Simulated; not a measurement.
# Sb4Cu2Nd2, PBE: a self-consistent calculation at fixed positions

Program: an electronic-structure code (development build), plane waves with its own PAW datasets. The cell is a known structure type with other elements put in, then strained and with its atoms displaced. It was generated, and needn't be a real material.

## Input

Lengths are in Å, energies in eV and positions fractional. Keys for the starting density, mixing and convergence are left out.

```yaml
crystal:
  lattice:
    - [4.29984, -0.103416, -0.014294]
    - [-0.103416, 4.326562, 0.082007]
    - [-0.033742, 0.193589, 10.910965]
  atoms:
    - { symbol: Sb, position: [0.243893, 0.247022, 0.652163] }
    - { symbol: Sb, position: [0.744519, 0.750007, 0.343442] }
    - { symbol: Cu, position: [0.749743, 0.250405, 0.001192] }
    - { symbol: Cu, position: [0.261538, 0.749999, 0.995547] }
    - { symbol: Nd, position: [0.255323, 0.234338, 0.249638] }
    - { symbol: Nd, position: [0.751697, 0.756722, 0.7483] }
    - { symbol: Sb, position: [0.737687, 0.252051, 0.500717] }
    - { symbol: Sb, position: [0.25433, 0.744713, 0.498933] }
kpoints:
  mp_grid: { grid: [4, 4, 2], shift: [0.0, 0.0, 0.0] }
magnetization:
  spin_polarized: false
scf:
  occupations: { method: fermi_dirac }
  lower_state_search: "off"
hamiltonian:
  pseudopotentials: { kind: paw }
  xc: pbe
basis:
  ecutwfc: 420
```

## Result

- Free energy: -53841.7741 eV per cell, -6730.2218 eV per atom (its zero depends on the PAW datasets)
- Energy extrapolated to zero smearing: -53841.1292 eV per cell
- Valence electrons: 126
- k-points at the start of the run: 20
- Spin: not polarised

Electrons near each atom are the smooth valence density's integral over a sphere (radii in Å: Sb 1.40, Cu 1.40, Nd 1.40). The spheres may overlap, only waves up to 11 Å⁻¹ are summed, and the values aren't ionic charges.

| Atom | Electrons |
|---|---|
| Sb 1 | 13.47 |
| Sb 2 | 13.45 |
| Cu 3 | 18.06 |
| Cu 4 | 18.06 |
| Nd 5 | 11.53 |
| Nd 6 | 11.53 |
| Sb 7 | 13.46 |
| Sb 8 | 13.46 |

Long-wave Fourier components of the smooth valence density, as its integral over the cell times exp(-iG·r), in electrons:

| h k l | d, Å | Re | Im |
|---|---|---|---|
| 0 0 1 | 10.905 | -7.64 | 0.12 |
| 0 0 2 | 5.453 | 29.1 | 0.24 |
| 0 1 0 | 4.321 | 0.99 | 0.04 |
| 1 0 0 | 4.296 | -2.58 | 0.03 |
| 0 1 1 | 4.068 | 0.28 | -0.20 |
| 1 0 -1 | 4.004 | -1.01 | -0.81 |
| 1 0 1 | 3.990 | 0.82 | 1.22 |
| 0 1 -1 | 3.968 | 0.23 | 0.45 |
| 0 0 3 | 3.635 | 31.4 | 1.75 |
| 0 1 2 | 3.448 | -21.0 | -0.74 |
| 1 0 -2 | 3.383 | 14.5 | 0.27 |
| 1 0 2 | 3.366 | -18.4 | -1.19 |
| 0 1 -2 | 3.328 | 17.3 | -0.37 |
| 1 -1 0 | 3.122 | -15.8 | 0.54 |

This state isn't known to be the ground state.
